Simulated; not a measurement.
# Ni4F10Sb2, PBE: a self-consistent calculation at fixed positions

Program: an electronic-structure code (development build), plane waves with its own PAW datasets. The cell is a known structure type with other elements put in, at an estimated volume. It was generated, and needn't be a real material.

## Input

Lengths are in Å, energies in eV and positions fractional. Keys for the starting density, mixing and convergence are left out.

```yaml
crystal:
  lattice:
    - [5.533778, 0.0, 0.0]
    - [2.766889, -6.05014, 0.0]
    - [0.0, 0.0, -5.751101]
  atoms:
    - { symbol: Ni, position: [0.7521, 0.4958, 0.75] }
    - { symbol: Ni, position: [0.2479, 0.5042, 0.25] }
    - { symbol: F, position: [0.3521, 0.7626, 0.9659] }
    - { symbol: F, position: [0.6479, 0.2374, 0.4659] }
    - { symbol: F, position: [0.1147, 0.2374, 0.0341] }
    - { symbol: F, position: [0.8853, 0.7626, 0.5341] }
    - { symbol: F, position: [0.6479, 0.2374, 0.0341] }
    - { symbol: F, position: [0.3521, 0.7626, 0.5341] }
    - { symbol: F, position: [0.8853, 0.7626, 0.9659] }
    - { symbol: F, position: [0.1147, 0.2374, 0.4659] }
    - { symbol: F, position: [0.2302, 0.5396, 0.75] }
    - { symbol: F, position: [0.7698, 0.4604, 0.25] }
    - { symbol: Ni, position: [0.5702, 0.8596, 0.25] }
    - { symbol: Ni, position: [0.4298, 0.1404, 0.75] }
    - { symbol: Sb, position: [0.0896, 0.8208, 0.75] }
    - { symbol: Sb, position: [0.9104, 0.1792, 0.25] }
kpoints:
  mp_grid: { grid: [4, 3, 3], shift: [0.0, 0.5, 0.5] }
magnetization:
  spin_polarized: false
scf:
  occupations: { method: fermi_dirac, width: 0.0563 }
  lower_state_search: "off"
hamiltonian:
  pseudopotentials: { kind: paw }
  xc: pbe
basis:
  ecutwfc: 420
```

## Result

- Free energy: -44391.9938 eV per cell, -2774.4996 eV per atom (its zero depends on the PAW datasets)
- Energy extrapolated to zero smearing: -44391.7512 eV per cell
- Valence electrons: 172
- k-points at the start of the run: 14
- Spin: not polarised

Electrons near each atom are the smooth valence density's integral over a sphere (radii in Å: Ni 1.38, F 0.96, Sb 1.40). The spheres may overlap, only waves up to 11 Å⁻¹ are summed, and the values aren't ionic charges.

| Atom | Electrons |
|---|---|
| Ni 1 | 16.84 |
| Ni 2 | 16.84 |
| F 3 | 6.82 |
| F 4 | 6.82 |
| F 5 | 6.82 |
| F 6 | 6.82 |
| F 7 | 6.82 |
| F 8 | 6.82 |
| F 9 | 6.82 |
| F 10 | 6.82 |
| F 11 | 6.95 |
| F 12 | 6.95 |
| Ni 13 | 16.96 |
| Ni 14 | 16.96 |
| Sb 15 | 15.41 |
| Sb 16 | 15.41 |

Long-wave Fourier components of the smooth valence density, as its integral over the cell times exp(-iG·r), in electrons:

| h k l | d, Å | Re | Im |
|---|---|---|---|
| 0 1 0 | 6.050 | -9.60 | 0.00 |
| 1 0 0 | 5.032 | -2.88 | 0.00 |
| 1 1 0 | 5.032 | -2.88 | 0.00 |
| 0 1 1 | 4.168 | -8.54 | 0.00 |
| 0 1 -1 | 4.168 | 8.54 | 0.00 |
| 1 0 1 | 3.787 | 6.48 | 0.00 |
| 1 0 -1 | 3.787 | -6.48 | 0.00 |
| 1 1 1 | 3.787 | -6.48 | 0.00 |
| 1 1 -1 | 3.787 | 6.48 | 0.00 |
| 1 2 0 | 3.260 | -17.0 | 0.00 |
| 1 -1 0 | 3.260 | -17.0 | 0.00 |
| 0 2 0 | 3.025 | -22.1 | 0.00 |
| 0 0 2 | 2.876 | -42.6 | 0.00 |
| 1 2 1 | 2.836 | -59.7 | 0.00 |

This state isn't known to be the ground state.
